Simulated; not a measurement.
# Br4Zn8N4, r2SCAN: a self-consistent calculation at fixed positions

Program: an electronic-structure code (development build), plane waves with its own PAW datasets. The cell is strained, with displaced atoms. It was generated, and needn't be a real material.

## Input

Lengths are in Å, energies in eV and positions fractional. Keys for the starting density, mixing and convergence are left out.

```yaml
crystal:
  lattice:
    - [6.054203, 0.096585, -0.057821]
    - [0.118752, 7.520734, 0.126729]
    - [-0.056632, 0.100952, 5.955309]
  atoms:
    - { symbol: Br, position: [0.431924, 0.391432, 0.404699] }
    - { symbol: Br, position: [0.586483, 0.613315, 0.878001] }
    - { symbol: Br, position: [0.076404, 0.878621, 0.879321] }
    - { symbol: Br, position: [0.952158, 0.119053, 0.374061] }
    - { symbol: Zn, position: [0.611861, 0.680543, 0.346766] }
    - { symbol: Zn, position: [0.363786, 0.306951, 0.84148] }
    - { symbol: Zn, position: [0.901566, 0.193582, 0.854627] }
    - { symbol: Zn, position: [0.134894, 0.824357, 0.328729] }
    - { symbol: Zn, position: [0.444053, 0.957954, 0.649035] }
    - { symbol: Zn, position: [0.529649, 0.046972, 0.176335] }
    - { symbol: Zn, position: [0.007916, 0.47618, 0.139469] }
    - { symbol: Zn, position: [0.969221, 0.510706, 0.649244] }
    - { symbol: "N", position: [0.427451, 0.868686, 0.349188] }
    - { symbol: "N", position: [0.550432, 0.13029, 0.868757] }
    - { symbol: "N", position: [0.064163, 0.382001, 0.897832] }
    - { symbol: "N", position: [0.95432, 0.620644, 0.3534] }
kpoints:
  mp_grid: { grid: [3, 3, 3], shift: [0.0, 0.5, 0.0] }
magnetization:
  spin_polarized: false
scf:
  occupations: { method: fermi_dirac }
  lower_state_search: "off"
hamiltonian:
  pseudopotentials: { kind: paw }
  xc: r2scan
basis:
  ecutwfc: 500
```

## Result

- Free energy: -39321.5784 eV per cell, -2457.5987 eV per atom (its zero depends on the PAW datasets)
- Energy extrapolated to zero smearing: -39321.5784 eV per cell
- Valence electrons: 144
- k-points at the start of the run: 14
- Spin: not polarised

Electrons near each atom are the smooth valence density's integral over a sphere (radii in Å: Br 1.40, Zn 1.40, N 1.02). The spheres may overlap, only waves up to 11 Å⁻¹ are summed, and the values aren't ionic charges.

| Atom | Electrons |
|---|---|
| Br 1 | 6.17 |
| Br 2 | 6.15 |
| Br 3 | 6.17 |
| Br 4 | 6.18 |
| Zn 5 | 11.75 |
| Zn 6 | 12.08 |
| Zn 7 | 11.65 |
| Zn 8 | 11.91 |
| Zn 9 | 11.45 |
| Zn 10 | 11.79 |
| Zn 11 | 12.59 |
| Zn 12 | 11.79 |
| N 13 | 5.21 |
| N 14 | 5.01 |
| N 15 | 5.33 |
| N 16 | 5.06 |

Long-wave Fourier components of the smooth valence density, as its integral over the cell times exp(-iG·r), in electrons:

| h k l | d, Å | Re | Im |
|---|---|---|---|
| 0 1 0 | 7.515 | -1.42 | -1.76 |
| 1 0 0 | 6.051 | 1.76 | -4.61 |
| 0 0 1 | 5.952 | 1.03 | -1.99 |
| 1 1 0 | 4.789 | -25.0 | -8.13 |
| 0 1 1 | 4.745 | 23.7 | -25.3 |
| 1 -1 0 | 4.641 | -25.8 | -2.66 |
| 0 1 -1 | 4.590 | -26.1 | -21.1 |
| 1 0 -1 | 4.286 | 2.90 | 0.13 |
| 1 0 1 | 4.202 | 6.86 | 2.65 |
| 0 2 0 | 3.757 | 10.2 | 1.39 |
| 1 1 1 | 3.742 | -2.55 | 6.89 |
| 1 -1 -1 | 3.726 | 3.86 | 4.09 |
| 1 1 -1 | 3.720 | -1.38 | 11.7 |
| 1 -1 1 | 3.597 | -4.29 | 10.3 |

This state isn't known to be the ground state.
